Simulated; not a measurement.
# Cl8Ag2Au2, PBE: a self-consistent calculation at fixed positions

Program: an electronic-structure code (development build), plane waves with its own PAW datasets. The cell matches entry 7209314 of the Crystallography Open Database, at 1.043 times its volume per atom.

## Input

Lengths are in Å, energies in eV and positions fractional. Keys for the starting density, mixing and convergence are left out.

```yaml
crystal:
  lattice:
    - [0.0, 4.158575, 0.0]
    - [3.117137, -2.079288, 5.583331]
    - [10.291506, 2.079288, -5.583331]
  atoms:
    - { symbol: Cl, position: [0.3042, 0.1299, 0.1467] }
    - { symbol: Cl, position: [0.821, 0.3701, 0.3533] }
    - { symbol: Cl, position: [0.6958, 0.8701, 0.8533] }
    - { symbol: Cl, position: [0.179, 0.6299, 0.6467] }
    - { symbol: Cl, position: [0.2339, 0.3246, 0.9112] }
    - { symbol: Cl, position: [0.3205, 0.1754, 0.5888] }
    - { symbol: Cl, position: [0.7661, 0.6754, 0.0888] }
    - { symbol: Cl, position: [0.6795, 0.8246, 0.4112] }
    - { symbol: Ag, position: [0.7415, 0.25, 0.75] }
    - { symbol: Ag, position: [0.2585, 0.75, 0.25] }
    - { symbol: Au, position: [0.0, 0.0, 0.0] }
    - { symbol: Au, position: [0.5, 0.5, 0.5] }
kpoints:
  mp_grid: { grid: [5, 3, 2], shift: [0.5, 0.0, 0.5] }
magnetization:
  spin_polarized: false
scf:
  occupations: { method: gaussian, width: 0.1363 }
  lower_state_search: "off"
hamiltonian:
  pseudopotentials: { kind: paw }
  xc: pbe
basis:
  ecutwfc: 420
```

## Result

- Free energy: -50120.2200 eV per cell, -4176.6850 eV per atom (its zero depends on the PAW datasets)
- Energy extrapolated to zero smearing: -50120.2200 eV per cell
- Valence electrons: 132
- k-points at the start of the run: 15
- Spin: not polarised

Electrons near each atom are the smooth valence density's integral over a sphere (radii in Å: Cl 1.28, Ag 1.40, Au 1.40). The spheres may overlap, only waves up to 11 Å⁻¹ are summed, and the values aren't ionic charges.

| Atom | Electrons |
|---|---|
| Cl 1 | 6.19 |
| Cl 2 | 6.19 |
| Cl 3 | 6.19 |
| Cl 4 | 6.19 |
| Cl 5 | 6.20 |
| Cl 6 | 6.20 |
| Cl 7 | 6.20 |
| Cl 8 | 6.20 |
| Ag 9 | 17.81 |
| Ag 10 | 17.81 |
| Au 11 | 17.96 |
| Au 12 | 17.96 |

Long-wave Fourier components of the smooth valence density, as its integral over the cell times exp(-iG·r), in electrons:

| h k l | d, Å | Re | Im |
|---|---|---|---|
| 0 0 2 | 5.854 | 3.15 | 0.00 |
| 0 1 1 | 5.641 | 63.9 | 0.00 |
| 0 1 -1 | 5.583 | 2.20 | 0.00 |
| 1 0 1 | 3.902 | 7.23 | 0.00 |
| 1 -1 0 | 3.902 | 7.23 | 0.00 |
| 1 0 0 | 3.897 | -3.65 | 0.00 |
| 1 -1 1 | 3.897 | 3.65 | 0.00 |
| 1 0 2 | 3.533 | -14.3 | 0.00 |
| 1 -1 -1 | 3.533 | 14.3 | 0.00 |
| 1 0 -1 | 3.522 | 45.7 | 0.00 |
| 1 -1 2 | 3.522 | 45.7 | 0.00 |
| 0 1 3 | 3.349 | -1.83 | 0.00 |
| 0 1 -3 | 3.313 | 32.9 | 0.00 |
| 0 2 0 | 3.197 | -11.9 | 0.00 |

This state isn't known to be the ground state.
